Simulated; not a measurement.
# Ti2H4Mg, r2SCAN: a self-consistent calculation at fixed positions

Program: an electronic-structure code (development build), plane waves with its own PAW datasets. The cell is a known structure type with other elements put in, at an estimated volume. It was generated, and needn't be a real material.

## Input

Lengths are in Å, energies in eV and positions fractional. Keys for the starting density, mixing and convergence are left out.

```yaml
crystal:
  lattice:
    - [0.0, 3.593728, 0.0]
    - [3.593728, 0.0, 0.0]
    - [1.796864, 1.796864, -6.134373]
  atoms:
    - { symbol: Ti, position: [0.358, 0.358, 0.284] }
    - { symbol: Ti, position: [0.642, 0.642, 0.716] }
    - { symbol: H, position: [0.5, 0.0, 0.0] }
    - { symbol: H, position: [0.0, 0.5, 0.0] }
    - { symbol: Mg, position: [0.0, 0.0, 0.0] }
    - { symbol: H, position: [0.137, 0.137, 0.726] }
    - { symbol: H, position: [0.863, 0.863, 0.274] }
kpoints:
  mp_grid: { grid: [5, 5, 3], shift: [0.0, 0.0, 0.5] }
magnetization:
  spin_polarized: false
scf:
  occupations: { method: fermi_dirac }
  lower_state_search: "off"
hamiltonian:
  pseudopotentials: { kind: paw }
  xc: r2scan
basis:
  ecutwfc: 500
```

## Result

- Free energy: -6995.7226 eV per cell, -999.3889 eV per atom (its zero depends on the PAW datasets)
- Energy extrapolated to zero smearing: -6995.6292 eV per cell
- Valence electrons: 38
- k-points at the start of the run: 24
- Spin: not polarised

Electrons near each atom are the smooth valence density's integral over a sphere (radii in Å: Ti 1.40, H 0.66, Mg 1.40). The spheres may overlap, only waves up to 11 Å⁻¹ are summed, and the values aren't ionic charges.

| Atom | Electrons |
|---|---|
| Ti 1 | 10.42 |
| Ti 2 | 10.42 |
| H 3 | 0.68 |
| H 4 | 0.68 |
| Mg 5 | 9.70 |
| H 6 | 0.64 |
| H 7 | 0.64 |

Long-wave Fourier components of the smooth valence density, as its integral over the cell times exp(-iG·r), in electrons:

| h k l | d, Å | Re | Im |
|---|---|---|---|
| 0 0 1 | 6.134 | 6.07 | 0.00 |
| 0 1 0 | 3.449 | -1.52 | 0.00 |
| 0 1 1 | 3.449 | -1.52 | 0.00 |
| 1 0 0 | 3.449 | -1.52 | 0.00 |
| 1 0 1 | 3.449 | -1.52 | 0.00 |
| 0 0 2 | 3.067 | -6.00 | 0.00 |
| 0 1 2 | 2.700 | 17.4 | 0.00 |
| 0 1 -1 | 2.700 | 17.4 | 0.00 |
| 1 0 2 | 2.700 | 17.4 | 0.00 |
| 1 0 -1 | 2.700 | 17.4 | 0.00 |
| 1 1 1 | 2.541 | 19.0 | 0.00 |
| 1 -1 0 | 2.541 | 19.0 | 0.00 |
| 1 1 0 | 2.348 | 2.67 | 0.00 |
| 1 1 2 | 2.348 | 2.67 | 0.00 |

This state isn't known to be the ground state.
